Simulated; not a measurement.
# Zr2Cl6, PBE: a self-consistent calculation at fixed positions

Program: an electronic-structure code (development build), plane waves with its own PAW datasets. The cell is a known structure type with other elements put in, then strained and with its atoms displaced. It was generated, and needn't be a real material.

## Input

Lengths are in Å, energies in eV and positions fractional. Keys for the starting density, mixing and convergence are left out.

```yaml
crystal:
  lattice:
    - [7.131805, 0.132757, -0.010085]
    - [-3.450931, 6.187059, 0.072412]
    - [-0.005819, 0.044889, 4.056489]
  atoms:
    - { symbol: Zr, position: [0.368042, 0.716419, 0.259698] }
    - { symbol: Zr, position: [0.637056, 0.304589, 0.772139] }
    - { symbol: Cl, position: [0.36021, 0.292659, 0.235545] }
    - { symbol: Cl, position: [0.124132, 0.372974, 0.740004] }
    - { symbol: Cl, position: [0.687187, 0.056395, 0.221664] }
    - { symbol: Cl, position: [0.652114, 0.737178, 0.707752] }
    - { symbol: Cl, position: [0.929519, 0.624933, 0.227903] }
    - { symbol: Cl, position: [0.240762, 0.859949, 0.754902] }
kpoints:
  mp_grid: { grid: [3, 3, 5], shift: [0.5, 0.5, 0.5] }
magnetization:
  spin_polarized: false
scf:
  occupations: { method: fermi_dirac, width: 0.0189 }
  lower_state_search: "off"
hamiltonian:
  pseudopotentials: { kind: paw }
  xc: pbe
basis:
  ecutwfc: 420
```

## Result

- Free energy: -14854.2373 eV per cell, -1856.7797 eV per atom (its zero depends on the PAW datasets)
- Energy extrapolated to zero smearing: -14854.2329 eV per cell
- Valence electrons: 66
- k-points at the start of the run: 23
- Spin: not polarised

Electrons near each atom are the smooth valence density's integral over a sphere (radii in Å: Zr 1.40, Cl 1.28). The spheres may overlap, only waves up to 11 Å⁻¹ are summed, and the values aren't ionic charges.

| Atom | Electrons |
|---|---|
| Zr 1 | 9.83 |
| Zr 2 | 9.66 |
| Cl 3 | 6.20 |
| Cl 4 | 6.18 |
| Cl 5 | 6.30 |
| Cl 6 | 6.22 |
| Cl 7 | 6.19 |
| Cl 8 | 6.26 |

Long-wave Fourier components of the smooth valence density, as the integral over the cell of the density times exp(-iG·r), in electrons:

| h k l | d, Å | Re | Im |
|---|---|---|---|
| 1 0 0 | 6.293 | -12.4 | -1.65 |
| 0 1 0 | 6.249 | -6.41 | 3.01 |
| 1 -1 0 | 6.096 | -10.1 | 0.74 |
| 0 0 1 | 4.056 | 1.14 | -0.08 |
| 1 1 0 | 3.656 | 1.57 | 2.87 |
| 2 -1 0 | 3.564 | 4.53 | -1.74 |
| 1 -2 0 | 3.540 | 2.78 | 5.30 |
| 0 1 1 | 3.437 | 6.40 | -3.58 |
| 1 0 1 | 3.422 | -3.63 | 2.42 |
| 1 -1 -1 | 3.398 | -6.63 | -3.70 |
| 1 0 -1 | 3.397 | 3.83 | -0.72 |
| 0 1 -1 | 3.369 | -5.71 | -1.10 |
| 1 -1 1 | 3.356 | 3.37 | -0.78 |
| 2 0 0 | 3.147 | -7.04 | -3.76 |

This state isn't known to be the ground state.
